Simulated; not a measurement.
# Sr2Cl4O8, PBE: a self-consistent calculation at fixed positions

Program: an electronic-structure code (development build), plane waves with its own PAW datasets. The cell is a slab in vacuum. It was generated, and needn't be a real material.

## Input

Lengths are in Å, energies in eV and positions fractional. Keys for the starting density, mixing and convergence are left out.

```yaml
crystal:
  lattice:
    - [8.472942, 0.0, 0.0]
    - [2.413783, 6.972122, 0.0]
    - [0.0, 0.0, 19.40332246]
  atoms:
    - { symbol: Sr, position: [0.596616, 0.693545, 0.56267792] }
    - { symbol: Sr, position: [0.09155, 0.673146, 0.57073312] }
    - { symbol: Cl, position: [0.299887, 0.903688, 0.4170448] }
    - { symbol: Cl, position: [0.437966, 0.230308, 0.50426013] }
    - { symbol: Cl, position: [0.950354, 0.259106, 0.50114123] }
    - { symbol: Cl, position: [0.778739, 0.895541, 0.42673898] }
    - { symbol: O, position: [0.191093, 0.756819, 0.43349108] }
    - { symbol: O, position: [0.403985, 0.436854, 0.54667489] }
    - { symbol: O, position: [0.429818, 0.311215, 0.41532348] }
    - { symbol: O, position: [0.462971, 0.78511, 0.44428733] }
    - { symbol: O, position: [0.064913, 0.384288, 0.49344531] }
    - { symbol: O, position: [0.264862, 0.894812, 0.58467653] }
    - { symbol: O, position: [0.811647, 0.835503, 0.5060517] }
    - { symbol: O, position: [0.77908, 0.371143, 0.48873265] }
kpoints:
  mp_grid: { grid: [3, 3, 1], shift: [0.5, 0.5, 0.0] }
magnetization:
  spin_polarized: false
scf:
  occupations: { method: fermi_dirac }
hamiltonian:
  pseudopotentials: { kind: paw }
  xc: pbe
basis:
  ecutwfc: 420
efield:
  axis: 3
  dipole_correction: true
```

## Result

- Free energy: -15929.5946 eV per cell, -1137.8282 eV per atom (its zero depends on the PAW datasets)
- Energy extrapolated to zero smearing: -15929.3784 eV per cell
- Valence electrons: 96
- k-points at the start of the run: 5
- Spin: not polarised

Electrons near each atom are the smooth valence density's integral over a sphere (radii in Å: Sr 1.40, Cl 1.28, O 0.95). The spheres may overlap, only waves up to 11 Å⁻¹ are summed, and the values aren't ionic charges.

| Atom | Electrons |
|---|---|
| Sr 1 | 7.94 |
| Sr 2 | 7.97 |
| Cl 3 | 7.39 |
| Cl 4 | 6.50 |
| Cl 5 | 7.95 |
| Cl 6 | 6.58 |
| O 7 | 5.54 |
| O 8 | 5.61 |
| O 9 | 5.34 |
| O 10 | 5.87 |
| O 11 | 5.75 |
| O 12 | 5.38 |
| O 13 | 5.74 |
| O 14 | 5.93 |

Long-wave Fourier components of the smooth valence density, as its integral over the cell times exp(-iG·r), in electrons:

| h k l | d, Å | Re | Im |
|---|---|---|---|
| 0 0 1 | 19.403 | -88.6 | -1.80 |
| 0 0 2 | 9.702 | 68.8 | 2.93 |
| 1 0 0 | 8.007 | -6.16 | -9.93 |
| 1 0 1 | 7.401 | 5.40 | 10.2 |
| 1 0 -1 | 7.401 | 4.44 | 5.22 |
| 0 1 0 | 6.972 | -2.96 | 14.3 |
| 0 1 1 | 6.561 | 1.19 | -16.4 |
| 0 1 -1 | 6.561 | 6.37 | -6.73 |
| 0 0 3 | 6.468 | -42.7 | -2.96 |
| 1 1 0 | 6.395 | 2.41 | -0.63 |
| 1 0 2 | 6.175 | -2.33 | -5.75 |
| 1 0 -2 | 6.175 | -0.86 | 2.11 |
| 1 1 1 | 6.074 | -0.03 | 1.06 |
| 1 1 -1 | 6.074 | -2.97 | 0.33 |

This state isn't known to be the ground state.
